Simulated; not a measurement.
# ScAl2O8K3, r2SCAN: a self-consistent calculation at fixed positions

Program: an electronic-structure code (development build), plane waves with its own PAW datasets. The cell is a known structure type with other elements put in, then strained and with its atoms displaced. It was generated, and needn't be a real material.

## Input

Lengths are in Å, energies in eV and positions fractional. Keys for the starting density, mixing and convergence are left out.

```yaml
crystal:
  lattice:
    - [5.43828, -0.045766, 0.119256]
    - [-2.758774, 4.830754, 0.003282]
    - [0.154653, 0.094203, 7.601369]
  atoms:
    - { symbol: Sc, position: [0.031996, 0.022443, 0.505752] }
    - { symbol: Al, position: [0.663124, 0.333475, 0.758512] }
    - { symbol: Al, position: [0.342847, 0.678126, 0.265603] }
    - { symbol: O, position: [0.683549, 0.344902, 0.964714] }
    - { symbol: O, position: [0.327191, 0.662163, 0.037249] }
    - { symbol: O, position: [0.340729, 0.14951, 0.676977] }
    - { symbol: O, position: [0.819096, 0.165367, 0.66669] }
    - { symbol: O, position: [0.793114, 0.651619, 0.676259] }
    - { symbol: O, position: [0.160458, 0.320831, 0.336481] }
    - { symbol: O, position: [0.182988, 0.849264, 0.338708] }
    - { symbol: O, position: [0.667881, 0.836332, 0.347993] }
    - { symbol: K, position: [0.696461, 0.326701, 0.320493] }
    - { symbol: K, position: [0.337138, 0.692105, 0.690736] }
    - { symbol: K, position: [0.997317, 0.003609, 0.993905] }
kpoints:
  mp_grid: { grid: [4, 4, 3], shift: [0.5, 0.0, 0.5] }
magnetization:
  spin_polarized: false
scf:
  occupations: { method: gaussian, width: 0.2244 }
  lower_state_search: "off"
hamiltonian:
  pseudopotentials: { kind: paw }
  xc: r2scan
basis:
  ecutwfc: 500
```

## Result

- Free energy: -12404.1428 eV per cell, -886.0102 eV per atom (its zero depends on the PAW datasets)
- Energy extrapolated to zero smearing: -12403.9690 eV per cell
- Valence electrons: 92
- k-points at the start of the run: 24
- Spin: not polarised

Electrons near each atom are the smooth valence density's integral over a sphere (radii in Å: Sc 1.40, Al 1.40, O 0.95, K 1.40). The spheres may overlap, only waves up to 11 Å⁻¹ are summed, and the values aren't ionic charges.

| Atom | Electrons |
|---|---|
| Sc 1 | 10.41 |
| Al 2 | 6.27 |
| Al 3 | 5.12 |
| O 4 | 5.63 |
| O 5 | 5.52 |
| O 6 | 5.76 |
| O 7 | 5.72 |
| O 8 | 5.70 |
| O 9 | 5.73 |
| O 10 | 5.77 |
| O 11 | 5.70 |
| K 12 | 7.92 |
| K 13 | 7.93 |
| K 14 | 7.81 |

Long-wave Fourier components of the smooth valence density, as its integral over the cell times exp(-iG·r), in electrons:

| h k l | d, Å | Re | Im |
|---|---|---|---|
| 0 0 1 | 7.594 | -14.4 | 1.62 |
| 0 1 0 | 4.806 | 8.75 | -1.34 |
| 1 -1 0 | 4.766 | 4.38 | -0.02 |
| 1 0 0 | 4.696 | 6.16 | 0.04 |
| 0 1 1 | 4.110 | -7.71 | 1.41 |
| 1 0 1 | 4.085 | -7.49 | -1.15 |
| 1 -1 1 | 4.082 | -2.73 | 0.71 |
| 0 1 -1 | 4.014 | -8.62 | 0.50 |
| 1 -1 -1 | 3.993 | -8.76 | -0.60 |
| 1 0 -1 | 3.908 | -2.82 | 2.88 |
| 0 0 2 | 3.797 | -2.70 | 2.07 |
| 1 0 2 | 3.027 | 7.01 | 0.64 |
| 0 1 2 | 3.018 | 11.1 | -0.56 |
| 1 -1 2 | 3.006 | 12.1 | 0.82 |

This state isn't known to be the ground state.
